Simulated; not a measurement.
# AuCH3O2, r2SCAN: a self-consistent calculation at fixed positions

Program: an electronic-structure code (development build), plane waves with its own PAW datasets. The system is an isolated atom, molecule or cluster in a periodic box.

## Input

Lengths are in Å, energies in eV and positions fractional. Keys for the starting density, mixing and convergence are left out.

```yaml
crystal:
  lattice:
    - [13.872776, 0.0, 0.0]
    - [0.0, 13.872776, 0.0]
    - [0.0, 0.0, 13.872776]
  atoms:
    - { symbol: Au, position: [0.5, 0.5, 0.5] }
    - { symbol: C, position: [0.65252312, 0.5, 0.5] }
    - { symbol: H, position: [0.678451602, 0.5, 0.574169672] }
    - { symbol: H, position: [0.678451602, 0.43576718, 0.462915164] }
    - { symbol: H, position: [0.678451602, 0.56423282, 0.462915164] }
    - { symbol: O, position: [0.436815874, 0.609438117, 0.5] }
    - { symbol: O, position: [0.436815874, 0.390561883, 0.5] }
kpoints:
  mp_grid: { grid: [1, 1, 1], shift: [0.0, 0.0, 0.0] }
magnetization:
  spin_polarized: false
scf:
  occupations: { method: gaussian, width: 0.1182 }
  lower_state_search: "off"
hamiltonian:
  pseudopotentials: { kind: paw }
  xc: r2scan
basis:
  ecutwfc: 500
```

## Result

- Free energy: -14591.3132 eV per cell, -2084.4733 eV per atom (its zero depends on the PAW datasets)
- Energy extrapolated to zero smearing: -14591.3132 eV per cell
- Valence electrons: 38
- k-points at the start of the run: 1
- Spin: not polarised

Electrons near each atom are the smooth valence density's integral over a sphere (radii in Å: Au 1.40, C 1.06, H 0.66, O 0.95). The spheres may overlap, only waves up to 11 Å⁻¹ are summed, and the values aren't ionic charges.

| Atom | Electrons |
|---|---|
| Au 1 | 18.66 |
| C 2 | 4.37 |
| H 3 | 0.87 |
| H 4 | 0.86 |
| H 5 | 0.86 |
| O 6 | 5.59 |
| O 7 | 5.59 |

Long-wave Fourier components of the smooth valence density, as its integral over the cell times exp(-iG·r), in electrons:

| h k l | d, Å | Re | Im |
|---|---|---|---|
| 0 0 1 | 13.873 | -37.0 | -0.01 |
| 0 1 0 | 13.873 | -34.2 | 0.00 |
| 1 0 0 | 13.873 | -33.0 | 0.94 |
| 0 1 1 | 9.809 | 33.3 | -0.02 |
| 0 1 -1 | 9.809 | 33.3 | 0.02 |
| 1 0 1 | 9.809 | 32.2 | -0.78 |
| 1 0 -1 | 9.809 | 32.1 | -0.79 |
| 1 1 0 | 9.809 | 29.6 | -1.85 |
| 1 -1 0 | 9.809 | 29.6 | -1.85 |
| 1 1 1 | 8.009 | -28.9 | 1.68 |
| 1 1 -1 | 8.009 | -28.9 | 1.67 |
| 1 -1 1 | 8.009 | -28.9 | 1.68 |
| 1 -1 -1 | 8.009 | -28.9 | 1.67 |
| 0 0 2 | 6.936 | 34.2 | 0.06 |

This state isn't known to be the ground state.
